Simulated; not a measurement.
# CoMn, revPBE: a self-consistent calculation at fixed positions

Program: an electronic-structure code (development build), plane waves with its own PAW datasets. The cell is a known structure type with other elements put in, at an estimated volume. It was generated, and needn't be a real material.

## Input

Lengths are in Å, energies in eV and positions fractional. Keys for the starting density, mixing and convergence are left out.

```yaml
crystal:
  lattice:
    - [2.9141767, 0.0, 0.0]
    - [0.0, 2.9141767, 0.0]
    - [0.0, 0.0, 2.9141767]
  atoms:
    - { symbol: Co, position: [0.0, 0.0, 0.0], spin: 1.79, spin_axis: [-0.68989, 0.64832, 0.32207] }
    - { symbol: Mn, position: [0.5, 0.5, 0.5], spin: 2.68, spin_axis: [-0.23608, 0.26982, 0.93352] }
kpoints:
  mp_grid: { grid: [6, 6, 6], shift: [0.5, 0.5, 0.5] }
magnetization:
  noncollinear: true
  spin_orbit: false
scf:
  occupations: { method: methfessel_paxton, width: 0.074 }
hamiltonian:
  pseudopotentials: { kind: paw }
  xc: revpbe
basis:
  ecutwfc: 420
```

## Result

The moments were held by a constraint that the input above leaves out: spin_locking {"lock_directions": true}.

- Free energy: -9031.7640 eV per cell, -4515.8820 eV per atom (its zero depends on the PAW datasets)
- Energy extrapolated to zero smearing: -9031.7636 eV per cell
- Valence electrons: 32
- k-points at the start of the run: 10
- Spin: spinor wavefunctions
- Total spin moment of the cell: about (-1.5, 1.6, 3.3) μB

Electrons near each atom are the smooth valence density's integral over a sphere (radii in Å: Co 1.39, Mn 1.40). The spheres may overlap, only waves up to 11 Å⁻¹ are summed, and the values aren't ionic charges. The spin moments are the program's own, under a smooth weight round each atom that overlaps its neighbours', so an atom can show some of a neighbour's spin and they needn't add up to the total.

| Atom | Electrons | Spin moment (x, y, z), μB |
|---|---|---|
| Co 1 | 16.89 | -0.83, 0.78, 0.46 |
| Mn 2 | 14.73 | -0.68, 0.78, 2.69 |

Long-wave Fourier components of the smooth valence density, as its integral over the cell times exp(-iG·r), in electrons:

| h k l | d, Å | Re | Im |
|---|---|---|---|
| 0 0 1 | 2.914 | 2.21 | 0.00 |
| 0 1 0 | 2.914 | 2.21 | 0.00 |
| 1 0 0 | 2.914 | 2.21 | 0.00 |
| 0 1 1 | 2.061 | 17.4 | 0.00 |
| 0 1 -1 | 2.061 | 17.4 | 0.00 |
| 1 0 1 | 2.061 | 17.4 | 0.00 |
| 1 0 -1 | 2.061 | 17.4 | 0.00 |
| 1 1 0 | 2.061 | 17.4 | 0.00 |
| 1 -1 0 | 2.061 | 17.4 | 0.00 |
| 1 1 1 | 1.683 | 1.93 | 0.00 |
| 1 1 -1 | 1.683 | 1.93 | 0.00 |
| 1 -1 1 | 1.683 | 1.93 | 0.00 |
| 1 -1 -1 | 1.683 | 1.93 | 0.00 |
| 0 0 2 | 1.457 | 11.8 | 0.00 |
